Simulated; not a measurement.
# Br, a composed functional: a self-consistent calculation at fixed positions

Program: an electronic-structure code (development build), plane waves with its own PAW datasets. The system is an isolated atom, molecule or cluster in a periodic box.

## Input

Lengths are in Å, energies in eV and positions fractional. Keys for the starting density, mixing and convergence are left out.

```yaml
crystal:
  lattice:
    - [9.584081, 0.0, 0.0]
    - [0.0, 9.857746, 0.0]
    - [0.0, 0.0, 8.505828]
  atoms:
    - { symbol: Br, position: [0.100251, 0.722673, 0.878935] }
kpoints:
  mp_grid: { grid: [1, 1, 1], shift: [0.0, 0.0, 0.0] }
magnetization:
  spin_polarized: false
scf:
  occupations: { method: fermi_dirac }
  lower_state_search: "off"
hamiltonian:
  pseudopotentials: { kind: paw }
  xc: { exchange: r2scan, correlation: pbe }
basis:
  ecutwfc: 500
```

## Result

- Free energy: -2790.7549 eV per cell, -2790.7549 eV per atom (its zero depends on the PAW datasets)
- Energy extrapolated to zero smearing: -2790.6197 eV per cell
- Valence electrons: 7
- k-points at the start of the run: 1
- Spin: not polarised

Electrons near each atom are the smooth valence density's integral over a sphere (radii in Å: Br 1.40). The spheres may overlap, only waves up to 11 Å⁻¹ are summed, and the values aren't ionic charges.

| Atom | Electrons |
|---|---|
| Br 1 | 5.75 |

Long-wave Fourier components of the smooth valence density, as its integral over the cell times exp(-iG·r), in electrons:

| h k l | d, Å | Re | Im |
|---|---|---|---|
| 0 1 0 | 9.858 | -1.10 | 6.33 |
| 1 0 0 | 9.584 | 5.16 | -3.76 |
| 0 0 1 | 8.506 | 4.52 | 4.30 |
| 1 1 0 | 6.872 | 2.59 | 5.26 |
| 1 -1 0 | 6.872 | -4.21 | -4.08 |
| 0 1 1 | 6.440 | -4.59 | 3.41 |
| 0 1 -1 | 6.440 | 3.18 | 4.76 |
| 1 0 1 | 6.362 | 5.65 | 0.74 |
| 1 0 -1 | 6.362 | 1.02 | -5.60 |
| 1 1 1 | 5.345 | -1.56 | 4.99 |
| 1 1 -1 | 5.345 | 4.91 | 1.80 |
| 1 -1 1 | 5.345 | -0.21 | -5.23 |
| 1 -1 -1 | 5.345 | -5.23 | -0.04 |
| 0 2 0 | 4.929 | -4.68 | -1.67 |

This state isn't known to be the ground state.
